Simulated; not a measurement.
# NiV2Se4, PBE: a self-consistent calculation at fixed positions

Program: an electronic-structure code (development build), plane waves with its own PAW datasets. The cell is disordered. It was generated, and needn't be a real material.

## Input

Lengths are in Å, energies in eV and positions fractional. Keys for the starting density, mixing and convergence are left out.

```yaml
crystal:
  lattice:
    - [5.347268, -1.755814, 0.652958]
    - [1.123587, 5.537906, -0.484203]
    - [0.073679, 0.511874, 4.317947]
  atoms:
    - { symbol: Ni, position: [0.099154, 0.995919, 0.815794] }
    - { symbol: V, position: [0.715606, 0.673014, 0.10557] }
    - { symbol: V, position: [0.396161, 0.049371, 0.270772] }
    - { symbol: Se, position: [0.132109, 0.403851, 0.075463] }
    - { symbol: Se, position: [0.005963, 0.58897, 0.576899] }
    - { symbol: Se, position: [0.47353, 0.445, 0.639635] }
    - { symbol: Se, position: [0.686905, 0.077575, 0.727638] }
kpoints:
  mp_grid: { grid: [3, 3, 4], shift: [0.0, 0.0, 0.0] }
magnetization:
  spin_polarized: false
scf:
  occupations: { method: fermi_dirac }
  lower_state_search: "off"
hamiltonian:
  pseudopotentials: { kind: paw }
  xc: pbe
basis:
  ecutwfc: 420
```

## Result

- Free energy: -33537.1607 eV per cell, -4791.0230 eV per atom (its zero depends on the PAW datasets)
- Energy extrapolated to zero smearing: -33536.9849 eV per cell
- Valence electrons: 108
- k-points at the start of the run: 19
- Spin: not polarised

Electrons near each atom are the smooth valence density's integral over a sphere (radii in Å: Ni 1.38, V 1.40, Se 1.40). The spheres may overlap, only waves up to 11 Å⁻¹ are summed, and the values aren't ionic charges.

| Atom | Electrons |
|---|---|
| Ni 1 | 17.41 |
| V 2 | 11.73 |
| V 3 | 11.75 |
| Se 4 | 15.05 |
| Se 5 | 15.04 |
| Se 6 | 15.01 |
| Se 7 | 15.00 |

Long-wave Fourier components of the smooth valence density, as its integral over the cell times exp(-iG·r), in electrons:

| h k l | d, Å | Re | Im |
|---|---|---|---|
| 0 1 0 | 5.621 | -2.37 | -4.96 |
| 1 0 0 | 5.593 | 6.36 | -5.70 |
| 0 0 1 | 4.325 | 2.85 | 20.9 |
| 1 -1 0 | 4.249 | 6.05 | -8.00 |
| 1 1 0 | 3.731 | -14.1 | 10.1 |
| 1 0 1 | 3.598 | 3.54 | 4.29 |
| 0 1 1 | 3.506 | 11.7 | 7.57 |
| 0 1 -1 | 3.354 | 2.84 | -10.1 |
| 1 0 -1 | 3.268 | 13.7 | -10.6 |
| 1 -1 1 | 3.094 | 14.3 | 16.6 |
| 1 -1 -1 | 2.971 | 10.9 | 4.56 |
| 1 1 1 | 2.970 | -22.4 | 15.7 |
| 0 2 0 | 2.810 | 37.1 | -12.1 |
| 2 0 0 | 2.797 | 11.1 | -23.2 |

This state isn't known to be the ground state.
